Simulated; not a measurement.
# Co2B2Pr, r2SCAN: a self-consistent calculation at fixed positions

Program: an electronic-structure code (development build), plane waves with its own PAW datasets. The cell is a known structure type with other elements put in, at an estimated volume. It was generated, and needn't be a real material.

## Input

Lengths are in Å, energies in eV and positions fractional. Keys for the starting density, mixing and convergence are left out.

```yaml
crystal:
  lattice:
    - [0.0, 3.657169, 0.0]
    - [3.657169, 0.0, 0.0]
    - [1.828585, 1.828585, -4.970222]
  atoms:
    - { symbol: Co, position: [0.75, 0.25, 0.5] }
    - { symbol: Co, position: [0.25, 0.75, 0.5] }
    - { symbol: B, position: [0.375, 0.375, 0.25] }
    - { symbol: B, position: [0.625, 0.625, 0.75] }
    - { symbol: Pr, position: [0.0, 0.0, 0.0] }
kpoints:
  mp_grid: { grid: [5, 5, 4], shift: [0.5, 0.5, 0.5] }
magnetization:
  spin_polarized: false
scf:
  occupations: { method: gaussian, width: 0.1927 }
  lower_state_search: standard
hamiltonian:
  pseudopotentials: { kind: paw }
  xc: r2scan
basis:
  ecutwfc: 500
```

## Result

- Free energy: -17524.6590 eV per cell, -3504.9318 eV per atom (its zero depends on the PAW datasets)
- Energy extrapolated to zero smearing: -17524.5735 eV per cell
- Valence electrons: 53
- k-points at the start of the run: 30
- Spin: not polarised

Electrons near each atom are the smooth valence density's integral over a sphere (radii in Å: Co 1.39, B 1.15, Pr 1.40). The spheres may overlap, only waves up to 11 Å⁻¹ are summed, and the values aren't ionic charges.

| Atom | Electrons |
|---|---|
| Co 1 | 17.00 |
| Co 2 | 17.00 |
| B 3 | 2.65 |
| B 4 | 2.65 |
| Pr 5 | 10.47 |

Long-wave Fourier components of the smooth valence density, as its integral over the cell times exp(-iG·r), in electrons:

| h k l | d, Å | Re | Im |
|---|---|---|---|
| 0 0 1 | 4.970 | -21.0 | 0.00 |
| 0 1 0 | 3.432 | 4.29 | 0.00 |
| 0 1 1 | 3.432 | 4.29 | 0.00 |
| 1 0 0 | 3.432 | 4.29 | 0.00 |
| 1 0 1 | 3.432 | 4.29 | 0.00 |
| 1 -1 0 | 2.586 | -16.8 | 0.00 |
| 1 1 1 | 2.586 | -16.8 | 0.00 |
| 0 0 2 | 2.485 | 24.5 | 0.00 |
| 0 1 2 | 2.455 | 5.18 | 0.00 |
| 1 0 2 | 2.455 | 5.18 | 0.00 |
| 1 0 -1 | 2.455 | 5.18 | 0.00 |
| 0 1 -1 | 2.455 | 5.18 | 0.00 |
| 1 1 0 | 2.294 | 24.7 | 0.00 |
| 1 -1 1 | 2.294 | 24.7 | 0.00 |

This state isn't known to be the ground state.
